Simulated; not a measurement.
# PrS2Rb, PBE: a self-consistent calculation at fixed positions

Program: an electronic-structure code (development build), plane waves with its own PAW datasets. The cell is strained, with displaced atoms. It was generated, and needn't be a real material.

## Input

Lengths are in Å, energies in eV and positions fractional. Keys for the starting density, mixing and convergence are left out.

```yaml
crystal:
  lattice:
    - [4.254626, -0.004201, 0.139681]
    - [-2.130951, 3.775862, -0.07392]
    - [-1.875956, 1.251504, 7.686701]
  atoms:
    - { symbol: Pr, position: [0.504686, 0.511348, 0.489996] }
    - { symbol: S, position: [0.194519, 0.750233, 0.701877] }
    - { symbol: S, position: [0.732589, 0.17381, 0.29828] }
    - { symbol: Rb, position: [0.040962, 0.01205, 0.002629] }
kpoints:
  mp_grid: { grid: [5, 5, 3], shift: [0.0, 0.5, 0.0] }
magnetization:
  spin_polarized: false
scf:
  occupations: { method: fermi_dirac }
  lower_state_search: "off"
hamiltonian:
  pseudopotentials: { kind: paw }
  xc: pbe
basis:
  ecutwfc: 420
```

## Result

- Free energy: -12012.4872 eV per cell, -3003.1218 eV per atom (its zero depends on the PAW datasets)
- Energy extrapolated to zero smearing: -12012.2253 eV per cell
- Valence electrons: 34
- k-points at the start of the run: 38
- Spin: not polarised

Electrons near each atom are the smooth valence density's integral over a sphere (radii in Å: Pr 1.40, S 1.32, Rb 1.40). The spheres may overlap, only waves up to 11 Å⁻¹ are summed, and the values aren't ionic charges.

| Atom | Electrons |
|---|---|
| Pr 1 | 10.33 |
| S 2 | 5.29 |
| S 3 | 5.35 |
| Rb 4 | 7.47 |

Long-wave Fourier components of the smooth valence density, as its integral over the cell times exp(-iG·r), in electrons:

| h k l | d, Å | Re | Im |
|---|---|---|---|
| 0 0 1 | 7.745 | -6.61 | -0.79 |
| 0 0 2 | 3.873 | 6.57 | 0.77 |
| 0 1 0 | 3.726 | -0.17 | 0.54 |
| 1 0 0 | 3.685 | -1.19 | -0.91 |
| 1 -1 -1 | 3.626 | -2.31 | -0.70 |
| 1 -1 0 | 3.590 | 5.38 | -0.56 |
| 0 1 1 | 3.587 | 5.21 | -2.22 |
| 1 0 -1 | 3.469 | 5.06 | -3.33 |
| 1 0 1 | 3.202 | 15.8 | 0.24 |
| 0 1 -1 | 3.168 | 15.3 | 0.14 |
| 1 -1 -2 | 3.045 | 15.3 | -1.16 |
| 1 -1 1 | 2.982 | 1.78 | -1.44 |
| 0 1 2 | 2.926 | 0.38 | -0.28 |
| 1 0 -2 | 2.818 | 0.83 | 0.47 |

This state isn't known to be the ground state.
